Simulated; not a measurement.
# Si2CeCo2, a composed functional: a self-consistent calculation at fixed positions

Program: an electronic-structure code (development build), plane waves with its own PAW datasets. The cell matches entry 1540263 of the Crystallography Open Database, at 0.993 times its volume per atom.

## Input

Lengths are in Å, energies in eV and positions fractional. Keys for the starting density, mixing and convergence are left out.

```yaml
crystal:
  lattice:
    - [0.0, 3.950996, 0.0]
    - [3.950996, 0.0, 0.0]
    - [1.975498, 1.975498, -4.878882]
  atoms:
    - { symbol: Si, position: [0.377, 0.377, 0.246] }
    - { symbol: Si, position: [0.623, 0.623, 0.754] }
    - { symbol: Ce, position: [0.0, 0.0, 0.0] }
    - { symbol: Co, position: [0.75, 0.25, 0.5] }
    - { symbol: Co, position: [0.25, 0.75, 0.5] }
kpoints:
  mp_grid: { grid: [3, 3, 2], shift: [0, 0, 0] }
magnetization:
  spin_polarized: false
scf:
  occupations: { method: fermi_dirac }
hamiltonian:
  pseudopotentials: { kind: paw }
  xc:
    exchange: pbe
    correlation: pbe
    exx: { coeff: 0.251, omega: 0.217 }
basis:
  ecutwfc: 420
```

## Result

The hybrid ran on the mesh above. Its free energy and density were then corrected to a 5×5×4 mesh, by adding the change that a PBE run showed between the two meshes.

- Free energy: -18102.1077 eV per cell, -3620.4215 eV per atom (its zero depends on the PAW datasets)
- Valence electrons: 54
- k-points at the start of the run: 8
- Spin: not polarised

Electrons near each atom are the smooth valence density's integral over a sphere (radii in Å: Si 1.40, Ce 1.40, Co 1.39). The spheres may overlap, only waves up to 11 Å⁻¹ are summed, and the values aren't ionic charges.

| Atom | Electrons |
|---|---|
| Si 1 | 3.77 |
| Si 2 | 3.77 |
| Ce 3 | 9.30 |
| Co 4 | 17.00 |
| Co 5 | 17.00 |

Long-wave Fourier components of the smooth valence density, as its integral over the cell times exp(-iG·r), in electrons:

| h k l | d, Å | Re | Im |
|---|---|---|---|
| 0 0 1 | 4.879 | -22.0 | 0.00 |
| 0 1 0 | 3.662 | 3.55 | 0.00 |
| 0 1 1 | 3.662 | 3.55 | 0.00 |
| 1 0 0 | 3.662 | 3.55 | 0.00 |
| 1 0 1 | 3.662 | 3.55 | 0.00 |
| 1 1 1 | 2.794 | -18.9 | 0.00 |
| 1 -1 0 | 2.794 | -18.9 | 0.00 |
| 0 1 2 | 2.511 | 3.74 | 0.00 |
| 0 1 -1 | 2.511 | 3.73 | 0.00 |
| 1 0 2 | 2.511 | 3.74 | 0.00 |
| 1 0 -1 | 2.511 | 3.73 | 0.00 |
| 0 0 2 | 2.439 | 24.0 | 0.00 |
| 1 1 0 | 2.424 | 24.9 | 0.00 |
| 1 1 2 | 2.424 | 24.9 | 0.00 |

This state isn't known to be the ground state.
